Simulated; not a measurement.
# V2Zr2SiB, PBE: a self-consistent calculation at fixed positions

Program: an electronic-structure code (development build), plane waves with its own PAW datasets. The cell is a crystal's, with a point defect. It was generated, and needn't be a real material.

## Input

Lengths are in Å, energies in eV and positions fractional. Keys for the starting density, mixing and convergence are left out.

```yaml
crystal:
  lattice:
    - [3.632733, 0.002113, -0.018478]
    - [0.002113, 3.618795, -0.012672]
    - [-0.036065, -0.024734, 7.156857]
  atoms:
    - { symbol: V, position: [0.988925, 0.002942, 0.019124], spin: 2, spin_axis: [0.61284, -0.76279, 0.20632] }
    - { symbol: V, position: [0.45346, 0.522236, 0.008763], spin: 2, spin_axis: [-0.3276, -0.78306, -0.52868] }
    - { symbol: Zr, position: [0.423066, 0.997739, 0.622985] }
    - { symbol: Zr, position: [0.971738, 0.464381, 0.398125] }
    - { symbol: Si, position: [0.465837, 0.962616, 0.254816] }
    - { symbol: B, position: [0.055878, 0.515473, 0.743953] }
kpoints:
  mp_grid: { grid: [5, 5, 3], shift: [0.0, 0.5, 0.0] }
magnetization:
  noncollinear: true
  spin_orbit: false
scf:
  occupations: { method: fermi_dirac }
hamiltonian:
  pseudopotentials: { kind: paw }
  xc: pbe
basis:
  ecutwfc: 420
```

## Result

- Free energy: -14985.9444 eV per cell, -2497.6574 eV per atom (its zero depends on the PAW datasets)
- Energy extrapolated to zero smearing: -14985.8617 eV per cell
- Valence electrons: 57
- k-points at the start of the run: 38
- Spin: spinor wavefunctions, with every site's spin moment under 0.01 μB

Electrons near each atom are the smooth valence density's integral over a sphere (radii in Å: V 1.40, Zr 1.40, Si 1.40, B 1.15). The spheres may overlap, only waves up to 11 Å⁻¹ are summed, and the values aren't ionic charges.

| Atom | Electrons |
|---|---|
| V 1 | 12.36 |
| V 2 | 12.39 |
| Zr 3 | 10.17 |
| Zr 4 | 10.22 |
| Si 5 | 3.90 |
| B 6 | 2.64 |

Long-wave Fourier components of the smooth valence density, as its integral over the cell times exp(-iG·r), in electrons:

| h k l | d, Å | Re | Im |
|---|---|---|---|
| 0 0 1 | 7.157 | 7.64 | -1.64 |
| 1 0 0 | 3.633 | 1.14 | -5.26 |
| 0 1 0 | 3.619 | 0.15 | 0.26 |
| 0 0 2 | 3.578 | 17.3 | -3.67 |
| 1 0 -1 | 3.252 | -3.76 | 4.90 |
| 0 1 -1 | 3.238 | 1.19 | -2.64 |
| 1 0 1 | 3.226 | 2.27 | -6.26 |
| 0 1 1 | 3.220 | -0.22 | 6.95 |
| 1 1 0 | 2.565 | 4.40 | -2.51 |
| 1 -1 0 | 2.562 | 3.20 | 2.07 |
| 1 0 -2 | 2.562 | 4.20 | -8.59 |
| 0 1 -2 | 2.553 | -2.08 | 10.4 |
| 1 0 2 | 2.536 | -2.15 | 6.55 |
| 0 1 2 | 2.536 | 0.32 | -9.55 |

This state isn't known to be the ground state.
